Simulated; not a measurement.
# N8C4Pb4, a composed functional: a self-consistent calculation at fixed positions

Program: an electronic-structure code (development build), plane waves with its own PAW datasets. The cell is disordered. It was generated, and needn't be a real material.

## Input

Lengths are in Å, energies in eV and positions fractional. Keys for the starting density, mixing and convergence are left out.

```yaml
crystal:
  lattice:
    - [6.016496, 0.453278, 0.269211]
    - [-1.422939, 5.872616, 0.566782]
    - [1.843939, -0.387965, 7.359968]
  atoms:
    - { symbol: "N", position: [0.593598, 0.288087, 0.172443] }
    - { symbol: "N", position: [0.174953, 0.577151, 0.727163] }
    - { symbol: "N", position: [0.641401, 0.489522, 0.404885] }
    - { symbol: "N", position: [0.993958, 0.322055, 0.583868] }
    - { symbol: C, position: [0.904165, 0.187193, 0.953133] }
    - { symbol: C, position: [0.483273, 0.412365, 0.713857] }
    - { symbol: C, position: [0.209601, 0.686361, 0.441846] }
    - { symbol: C, position: [0.562248, 0.614764, 0.063511] }
    - { symbol: Pb, position: [0.470274, 0.997716, 0.923916] }
    - { symbol: Pb, position: [0.135995, 0.349581, 0.205558] }
    - { symbol: Pb, position: [0.938306, 0.818528, 0.174803] }
    - { symbol: Pb, position: [0.542299, 0.040147, 0.482637] }
    - { symbol: "N", position: [0.794824, 0.484066, 0.81972] }
    - { symbol: "N", position: [0.112366, 0.989841, 0.73887] }
    - { symbol: "N", position: [0.752414, 0.719626, 0.599867] }
    - { symbol: "N", position: [0.095083, 0.016034, 0.45556] }
kpoints:
  mp_grid: { grid: [3, 3, 3], shift: [0.0, 0.0, 0.0] }
magnetization:
  spin_polarized: false
scf:
  occupations: { method: fermi_dirac }
  lower_state_search: "off"
hamiltonian:
  pseudopotentials: { kind: paw }
  xc:
    exchange: { pbe: { weight: 1.0, kappa: 1.221, mu: 0.2354 } }
    correlation: { pbe: { weight: 1.0, beta: 0.0528 } }
basis:
  ecutwfc: 420
```

## Result

- Free energy: -51881.1623 eV per cell, -3242.5726 eV per atom (its zero depends on the PAW datasets)
- Energy extrapolated to zero smearing: -51880.9870 eV per cell
- Valence electrons: 112
- k-points at the start of the run: 14
- Spin: not polarised

Electrons near each atom are the smooth valence density's integral over a sphere (radii in Å: N 1.02, C 1.06, Pb 1.40). The spheres may overlap, only waves up to 11 Å⁻¹ are summed, and the values aren't ionic charges.

| Atom | Electrons |
|---|---|
| N 1 | 4.31 |
| N 2 | 4.16 |
| N 3 | 4.24 |
| N 4 | 4.16 |
| C 5 | 3.05 |
| C 6 | 2.99 |
| C 7 | 2.99 |
| C 8 | 3.08 |
| Pb 9 | 11.82 |
| Pb 10 | 11.85 |
| Pb 11 | 11.86 |
| Pb 12 | 11.82 |
| N 13 | 4.17 |
| N 14 | 4.20 |
| N 15 | 4.19 |
| N 16 | 4.29 |

Long-wave Fourier components of the smooth valence density, as its integral over the cell times exp(-iG·r), in electrons:

| h k l | d, Å | Re | Im |
|---|---|---|---|
| 0 0 1 | 7.288 | -2.75 | -5.98 |
| 0 1 0 | 5.991 | 7.37 | -3.94 |
| 1 0 0 | 5.723 | 1.35 | 1.68 |
| 1 0 1 | 5.283 | 0.39 | -8.39 |
| 0 1 1 | 4.697 | -2.18 | 1.99 |
| 0 1 -1 | 4.562 | 2.01 | -2.63 |
| 1 -1 0 | 4.511 | -3.52 | -6.35 |
| 1 -1 1 | 4.234 | 2.91 | -10.7 |
| 1 0 -1 | 3.987 | 0.31 | 7.45 |
| 1 1 0 | 3.845 | -12.3 | 1.30 |
| 1 1 1 | 3.737 | 9.67 | 1.03 |
| 0 0 2 | 3.644 | 0.46 | -5.65 |
| 1 0 2 | 3.563 | -18.2 | -7.17 |
| 1 -1 -1 | 3.533 | -0.63 | 9.74 |

This state isn't known to be the ground state.
